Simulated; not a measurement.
# Ho2Ir4, a composed functional: a self-consistent calculation at fixed positions

Program: an electronic-structure code (development build), plane waves with its own PAW datasets. The cell is a known structure type with other elements put in, then strained and with its atoms displaced. It was generated, and needn't be a real material.

## Input

Lengths are in Å, energies in eV and positions fractional. Keys for the starting density, mixing and convergence are left out.

```yaml
crystal:
  lattice:
    - [-0.001559, 3.629216, 3.627061]
    - [3.629741, -0.006344, 3.631846]
    - [3.618022, 3.622282, 0.005375]
  atoms:
    - { symbol: Ho, position: [0.026008, 0.98965, 0.989131] }
    - { symbol: Ho, position: [0.218517, 0.279189, 0.240378] }
    - { symbol: Ir, position: [0.627793, 0.635162, 0.660164] }
    - { symbol: Ir, position: [0.126484, 0.655161, 0.614346] }
    - { symbol: Ir, position: [0.63477, 0.631303, 0.090363] }
    - { symbol: Ir, position: [0.642166, 0.085649, 0.592646] }
kpoints:
  mp_grid: { grid: [4, 4, 4], shift: [0.0, 0.0, 0.0] }
magnetization:
  spin_polarized: false
scf:
  occupations: { method: fermi_dirac, width: 0.0356 }
  lower_state_search: "off"
hamiltonian:
  pseudopotentials: { kind: paw }
  xc: { exchange: { b88: 0.53, rpbe: 0.47 }, correlation: pbe }
basis:
  ecutwfc: 420
```

## Result

- Free energy: -70527.7001 eV per cell, -11754.6167 eV per atom (its zero depends on the PAW datasets)
- Energy extrapolated to zero smearing: -70527.5814 eV per cell
- Valence electrons: 110
- k-points at the start of the run: 36
- Spin: not polarised

Electrons near each atom are the smooth valence density's integral over a sphere (radii in Å: Ho 1.40, Ir 1.40). The spheres may overlap, only waves up to 11 Å⁻¹ are summed, and the values aren't ionic charges.

| Atom | Electrons |
|---|---|
| Ho 1 | 19.33 |
| Ho 2 | 19.26 |
| Ir 3 | 16.93 |
| Ir 4 | 16.56 |
| Ir 5 | 16.73 |
| Ir 6 | 16.78 |

Long-wave Fourier components of the smooth valence density, as its integral over the cell times exp(-iG·r), in electrons:

| h k l | d, Å | Re | Im |
|---|---|---|---|
| 0 1 0 | 4.197 | 0.08 | 7.95 |
| 1 0 0 | 4.189 | 3.06 | 0.82 |
| 1 1 1 | 4.187 | 2.93 | -7.53 |
| 0 0 1 | 4.179 | 1.04 | 4.07 |
| 1 0 1 | 3.629 | -3.70 | -5.12 |
| 1 1 0 | 3.627 | -1.51 | -1.95 |
| 0 1 1 | 3.625 | -11.9 | 3.12 |
| 1 -1 0 | 2.569 | 23.4 | 3.41 |
| 1 2 1 | 2.567 | 25.4 | -4.53 |
| 2 1 1 | 2.566 | 23.6 | 7.18 |
| 0 1 -1 | 2.565 | 23.5 | -2.00 |
| 1 0 -1 | 2.560 | 23.2 | 0.98 |
| 1 1 2 | 2.560 | 24.2 | 7.30 |
| 1 -1 1 | 2.191 | 26.0 | -18.1 |

This state isn't known to be the ground state.
